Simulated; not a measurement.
# Ba3Mn3O9, a composed functional: a self-consistent calculation at fixed positions

Program: an electronic-structure code (development build), plane waves with its own PAW datasets. The cell is a slab in vacuum. It was generated, and needn't be a real material.

## Input

Lengths are in Å, energies in eV and positions fractional. Keys for the starting density, mixing and convergence are left out.

```yaml
crystal:
  lattice:
    - [8.497145, 0.0, 0.0]
    - [-2.248974, 5.183451, 0.0]
    - [0.0, 0.0, 21.27476392]
  atoms:
    - { symbol: Ba, position: [0.907599, 0.240586, 0.51351428], spin: 0.0 }
    - { symbol: Ba, position: [0.517171, 0.559402, 0.56316851], spin: 0.0 }
    - { symbol: Ba, position: [0.284431, 0.930713, 0.46420122], spin: 0.0 }
    - { symbol: Mn, position: [0.485425, 0.528053, 0.40188115], spin: 4.5 }
    - { symbol: Mn, position: [0.971793, 0.785951, 0.6004656], spin: 4.5 }
    - { symbol: Mn, position: [0.820105, 0.687121, 0.42684877], spin: 4.5 }
    - { symbol: O, position: [0.526764, 0.060704, 0.5726199], spin: 0.0 }
    - { symbol: O, position: [0.627702, 0.82065, 0.44753388], spin: 0.0 }
    - { symbol: O, position: [0.62174, 0.366781, 0.44743519], spin: 0.0 }
    - { symbol: O, position: [0.2704, 0.418405, 0.45337909], spin: 0.0 }
    - { symbol: O, position: [0.172061, 0.107375, 0.57728693], spin: 0.0 }
    - { symbol: O, position: [0.176272, 0.663616, 0.57997847], spin: 0.0 }
    - { symbol: O, position: [0.993655, 0.526685, 0.3995344], spin: 0.0 }
    - { symbol: O, position: [0.992545, 0.026517, 0.40043459], spin: 0.0 }
    - { symbol: O, position: [0.898294, 0.736993, 0.51014518], spin: 0.0 }
kpoints:
  mp_grid: { grid: [3, 4, 1], shift: [0.0, 0.5, 0.0] }
magnetization:
  spin_polarized: true
scf:
  occupations: { method: fermi_dirac }
hamiltonian:
  pseudopotentials: { kind: paw }
  xc: { exchange: { pbe: 0.3, rpw86: 0.7 }, correlation: pbe }
efield:
  axis: 3
  dipole_correction: true
  amplitude: -0.086
basis:
  ecutwfc: 420
```

## Result

- Free energy: -34852.4756 eV per cell, -2323.4984 eV per atom (its zero depends on the PAW datasets)
- Energy extrapolated to zero smearing: -34852.3645 eV per cell
- Valence electrons: 129
- k-points at the start of the run: 6
- Spin: collinear
- Total spin moment of the cell: about 3.1 μB

Electrons near each atom are the smooth valence density's integral over a sphere (radii in Å: Ba 1.40, Mn 1.40, O 0.95). The spheres may overlap, only waves up to 11 Å⁻¹ are summed, and the values aren't ionic charges. The spin moments are the program's own, from other spheres that don't overlap.

| Atom | Electrons | Spin moment, μB |
|---|---|---|
| Ba 1 | 7.32 | 0.00 |
| Ba 2 | 7.31 | 0.01 |
| Ba 3 | 7.32 | 0.00 |
| Mn 4 | 14.53 | -2.89 |
| Mn 5 | 14.17 | 3.44 |
| Mn 6 | 14.86 | 2.33 |
| O 7 | 5.36 | -0.73 |
| O 8 | 5.57 | 0.03 |
| O 9 | 5.57 | 0.04 |
| O 10 | 5.48 | -0.01 |
| O 11 | 5.43 | -0.25 |
| O 12 | 5.38 | -0.43 |
| O 13 | 5.36 | 0.45 |
| O 14 | 5.39 | 0.37 |
| O 15 | 5.63 | 0.03 |

Long-wave Fourier components of the smooth valence density, as its integral over the cell times exp(-iG·r), in electrons:

| h k l | d, Å | Re | Im |
|---|---|---|---|
| 0 0 1 | 21.275 | -114 | -7.96 |
| 0 0 2 | 10.637 | 75.1 | 13.7 |
| 1 0 0 | 7.795 | 9.94 | 7.91 |
| 1 0 1 | 7.319 | -1.19 | -0.10 |
| 1 0 -1 | 7.319 | -14.6 | -14.6 |
| 0 0 3 | 7.092 | -25.7 | -16.0 |
| 1 0 2 | 6.288 | -8.81 | -5.97 |
| 1 0 -2 | 6.288 | 14.6 | 17.7 |
| 1 -1 0 | 5.425 | 27.2 | -19.3 |
| 0 0 4 | 5.319 | -18.0 | 14.8 |
| 1 -1 1 | 5.257 | -17.7 | 7.43 |
| 1 -1 -1 | 5.257 | -28.3 | 25.4 |
| 1 0 3 | 5.246 | 16.1 | 8.41 |
| 1 0 -3 | 5.246 | -11.3 | -16.1 |

This state isn't known to be the ground state.
